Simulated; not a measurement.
# Sr2SbBaO6, r2SCANh: a self-consistent calculation at fixed positions

Program: an electronic-structure code (development build), plane waves with its own PAW datasets. The cell is a known structure type with other elements put in, then strained and with its atoms displaced. It was generated, and needn't be a real material.

## Input

Lengths are in Å, energies in eV and positions fractional. Keys for the starting density, mixing and convergence are left out.

```yaml
crystal:
  lattice:
    - [0.000647, 5.968097, -0.017419]
    - [5.975248, 0.000647, -0.001]
    - [2.988675, 2.997042, -4.364431]
  atoms:
    - { symbol: Sr, position: [0.243394, 0.747848, 0.51124] }
    - { symbol: Sr, position: [0.741982, 0.259634, 0.501809] }
    - { symbol: Sb, position: [0.013371, 0.005989, 0.992583] }
    - { symbol: Ba, position: [0.507207, 0.524734, 0.984239] }
    - { symbol: O, position: [0.764342, 0.752221, 0.459165] }
    - { symbol: O, position: [0.22807, 0.221943, 0.546486] }
    - { symbol: O, position: [0.263168, 0.271951, 0.945733] }
    - { symbol: O, position: [0.25949, 0.797225, 0.955963] }
    - { symbol: O, position: [0.767865, 0.777526, 0.972764] }
    - { symbol: O, position: [0.776532, 0.266174, 0.964839] }
kpoints:
  mp_grid: { grid: [2, 2, 3], shift: [0, 0, 0] }
magnetization:
  spin_polarized: false
scf:
  occupations: { method: gaussian, width: 0.0612 }
hamiltonian:
  pseudopotentials: { kind: paw }
  xc: r2scanh
basis:
  ecutwfc: 500
```

## Result

The hybrid ran on the mesh above. Its free energy and density were then corrected to a 4×4×4 mesh, by adding the change that an r2SCAN run showed between the two meshes.

- Free energy: -22988.3934 eV per cell, -2298.8393 eV per atom (its zero depends on the PAW datasets)
- Valence electrons: 81
- k-points at the start of the run: 8
- Spin: not polarised

Electrons near each atom are the smooth valence density's integral over a sphere (radii in Å: Sr 1.40, Sb 1.40, Ba 1.40, O 0.95). The spheres may overlap, only waves up to 11 Å⁻¹ are summed, and the values aren't ionic charges.

| Atom | Electrons |
|---|---|
| Sr 1 | 7.90 |
| Sr 2 | 7.90 |
| Sb 3 | 13.85 |
| Ba 4 | 7.90 |
| O 5 | 5.71 |
| O 6 | 5.74 |
| O 7 | 5.72 |
| O 8 | 5.78 |
| O 9 | 5.71 |
| O 10 | 5.67 |

Long-wave Fourier components of the smooth valence density, as its integral over the cell times exp(-iG·r), in electrons:

| h k l | d, Å | Re | Im |
|---|---|---|---|
| 1 0 1 | 4.937 | 9.40 | -0.43 |
| 0 1 1 | 4.928 | 9.15 | 0.75 |
| 0 1 0 | 4.926 | 6.98 | 0.35 |
| 1 0 0 | 4.910 | 7.04 | -0.76 |
| 0 0 1 | 4.355 | 14.3 | 7.23 |
| 1 1 1 | 4.223 | 14.6 | -0.91 |
| 1 -1 0 | 4.222 | 14.7 | -1.66 |
| 1 1 2 | 3.038 | 13.3 | -2.11 |
| 1 -1 1 | 3.037 | 12.8 | 1.49 |
| 1 -1 -1 | 3.026 | 12.6 | 0.36 |
| 1 1 0 | 3.025 | 12.3 | -2.98 |
| 0 2 1 | 2.988 | 12.3 | 1.37 |
| 2 0 1 | 2.984 | 12.3 | -1.03 |
| 1 0 2 | 2.617 | 3.45 | 0.61 |

This state isn't known to be the ground state.
